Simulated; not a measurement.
# Mn2Ge2Ho, a composed functional: a self-consistent calculation at fixed positions

Program: an electronic-structure code (development build), plane waves with its own PAW datasets. The cell is a known structure type with other elements put in, at an estimated volume. It was generated, and needn't be a real material.

## Input

Lengths are in Å, energies in eV and positions fractional. Keys for the starting density, mixing and convergence are left out.

```yaml
crystal:
  lattice:
    - [0.0, 4.047, 0.0]
    - [4.047, 0.0, 0.0]
    - [2.0235, 2.0235, -4.955107]
  atoms:
    - { symbol: Mn, position: [0.75, 0.25, 0.5] }
    - { symbol: Mn, position: [0.25, 0.75, 0.5] }
    - { symbol: Ge, position: [0.375, 0.375, 0.25] }
    - { symbol: Ge, position: [0.625, 0.625, 0.75] }
    - { symbol: Ho, position: [0.0, 0.0, 0.0] }
kpoints:
  mp_grid: { grid: [5, 5, 4], shift: [0.5, 0.5, 0.0] }
magnetization:
  spin_polarized: false
scf:
  occupations: { method: fermi_dirac }
  lower_state_search: "off"
hamiltonian:
  pseudopotentials: { kind: paw }
  xc: { exchange: slater, correlation: lda }
basis:
  ecutwfc: 420
```

## Result

- Free energy: -27213.3926 eV per cell, -5442.6785 eV per atom (its zero depends on the PAW datasets)
- Energy extrapolated to zero smearing: -27212.9564 eV per cell
- Valence electrons: 79
- k-points at the start of the run: 33
- Spin: not polarised

Electrons near each atom are the smooth valence density's integral over a sphere (radii in Å: Mn 1.40, Ge 1.40, Ho 1.40). The spheres may overlap, only waves up to 11 Å⁻¹ are summed, and the values aren't ionic charges.

| Atom | Electrons |
|---|---|
| Mn 1 | 14.78 |
| Mn 2 | 14.78 |
| Ge 3 | 13.48 |
| Ge 4 | 13.48 |
| Ho 5 | 19.00 |

Long-wave Fourier components of the smooth valence density, as its integral over the cell times exp(-iG·r), in electrons:

| h k l | d, Å | Re | Im |
|---|---|---|---|
| 0 0 1 | 4.955 | -8.61 | 0.00 |
| 0 1 0 | 3.747 | 0.16 | 0.00 |
| 0 1 1 | 3.747 | 0.16 | 0.00 |
| 1 0 0 | 3.747 | 0.16 | 0.00 |
| 1 0 1 | 3.747 | 0.16 | 0.00 |
| 1 1 1 | 2.862 | 11.8 | 0.00 |
| 1 -1 0 | 2.862 | 11.8 | 0.00 |
| 0 1 2 | 2.559 | 24.5 | 0.00 |
| 0 1 -1 | 2.559 | 24.5 | 0.00 |
| 1 0 2 | 2.559 | 24.5 | 0.00 |
| 1 0 -1 | 2.559 | 24.5 | 0.00 |
| 1 1 0 | 2.478 | 29.9 | 0.00 |
| 1 1 2 | 2.478 | 29.9 | 0.00 |
| 1 -1 1 | 2.478 | 29.9 | 0.00 |

This state isn't known to be the ground state.
